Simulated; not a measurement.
# Ca4Al8Ge8, PBE: a self-consistent calculation at fixed positions

Program: an electronic-structure code (development build), plane waves with its own PAW datasets. The cell is strained, with displaced atoms. It was generated, and needn't be a real material.

## Input

Lengths are in Å, energies in eV and positions fractional. Keys for the starting density, mixing and convergence are left out.

```yaml
crystal:
  lattice:
    - [8.022742, 0.241752, 0.213304]
    - [-3.802007, 7.07792, -0.207456]
    - [0.183292, -0.100021, 7.075859]
  atoms:
    - { symbol: Ca, position: [0.998684, 0.995393, 0.998431] }
    - { symbol: Ca, position: [0.000399, 0.50762, 0.001834] }
    - { symbol: Ca, position: [0.499942, 0.000953, 0.997295] }
    - { symbol: Ca, position: [0.502286, 0.499374, 0.996169] }
    - { symbol: Al, position: [0.1658, 0.337599, 0.640784] }
    - { symbol: Al, position: [0.166019, 0.83358, 0.626005] }
    - { symbol: Al, position: [0.670375, 0.338986, 0.622805] }
    - { symbol: Al, position: [0.67299, 0.828728, 0.626434] }
    - { symbol: Al, position: [0.334111, 0.164135, 0.368357] }
    - { symbol: Al, position: [0.335185, 0.671321, 0.358308] }
    - { symbol: Al, position: [0.837056, 0.17107, 0.374024] }
    - { symbol: Al, position: [0.840371, 0.666027, 0.366794] }
    - { symbol: Ge, position: [0.164464, 0.330788, 0.255676] }
    - { symbol: Ge, position: [0.165225, 0.832542, 0.261622] }
    - { symbol: Ge, position: [0.665798, 0.327716, 0.265714] }
    - { symbol: Ge, position: [0.663558, 0.831478, 0.257634] }
    - { symbol: Ge, position: [0.331907, 0.163641, 0.735406] }
    - { symbol: Ge, position: [0.334251, 0.667108, 0.740023] }
    - { symbol: Ge, position: [0.831867, 0.168188, 0.737992] }
    - { symbol: Ge, position: [0.83003, 0.667354, 0.737588] }
kpoints:
  mp_grid: { grid: [3, 3, 3], shift: [0.0, 0.5, 0.0] }
magnetization:
  spin_polarized: false
scf:
  occupations: { method: fermi_dirac, width: 0.0374 }
  lower_state_search: "off"
hamiltonian:
  pseudopotentials: { kind: paw }
  xc: pbe
basis:
  ecutwfc: 420
```

## Result

- Free energy: -45934.0250 eV per cell, -2296.7013 eV per atom (its zero depends on the PAW datasets)
- Energy extrapolated to zero smearing: -45934.0180 eV per cell
- Valence electrons: 176
- k-points at the start of the run: 14
- Spin: not polarised

Electrons near each atom are the smooth valence density's integral over a sphere (radii in Å: Ca 1.40, Al 1.40, Ge 1.40). The spheres may overlap, only waves up to 11 Å⁻¹ are summed, and the values aren't ionic charges.

| Atom | Electrons |
|---|---|
| Ca 1 | 8.50 |
| Ca 2 | 8.50 |
| Ca 3 | 8.50 |
| Ca 4 | 8.50 |
| Al 5 | 2.22 |
| Al 6 | 2.24 |
| Al 7 | 2.26 |
| Al 8 | 2.24 |
| Al 9 | 2.24 |
| Al 10 | 2.23 |
| Al 11 | 2.25 |
| Al 12 | 2.25 |
| Ge 13 | 13.22 |
| Ge 14 | 13.33 |
| Ge 15 | 13.30 |
| Ge 16 | 13.25 |
| Ge 17 | 13.26 |
| Ge 18 | 13.24 |
| Ge 19 | 13.26 |
| Ge 20 | 13.32 |

Long-wave Fourier components of the smooth valence density, as its integral over the cell times exp(-iG·r), in electrons:

| h k l | d, Å | Re | Im |
|---|---|---|---|
| 0 1 0 | 7.187 | 0.44 | 0.57 |
| 1 0 0 | 7.179 | -0.09 | 0.34 |
| 0 0 1 | 7.066 | 15.4 | 0.15 |
| 1 -1 0 | 6.820 | -0.42 | -0.72 |
| 1 0 1 | 5.121 | -0.10 | -0.96 |
| 0 1 -1 | 5.117 | 0.02 | 1.13 |
| 1 -1 1 | 5.062 | 0.59 | 1.49 |
| 0 1 1 | 4.963 | -0.33 | 0.75 |
| 1 0 -1 | 4.955 | 0.41 | 0.01 |
| 1 -1 -1 | 4.766 | 0.33 | 0.07 |
| 1 1 0 | 4.225 | 0.02 | -0.21 |
| 1 -2 0 | 4.006 | -0.06 | -1.28 |
| 2 -1 0 | 4.002 | 0.00 | -0.49 |
| 1 1 1 | 3.628 | -0.21 | 0.79 |

This state isn't known to be the ground state.
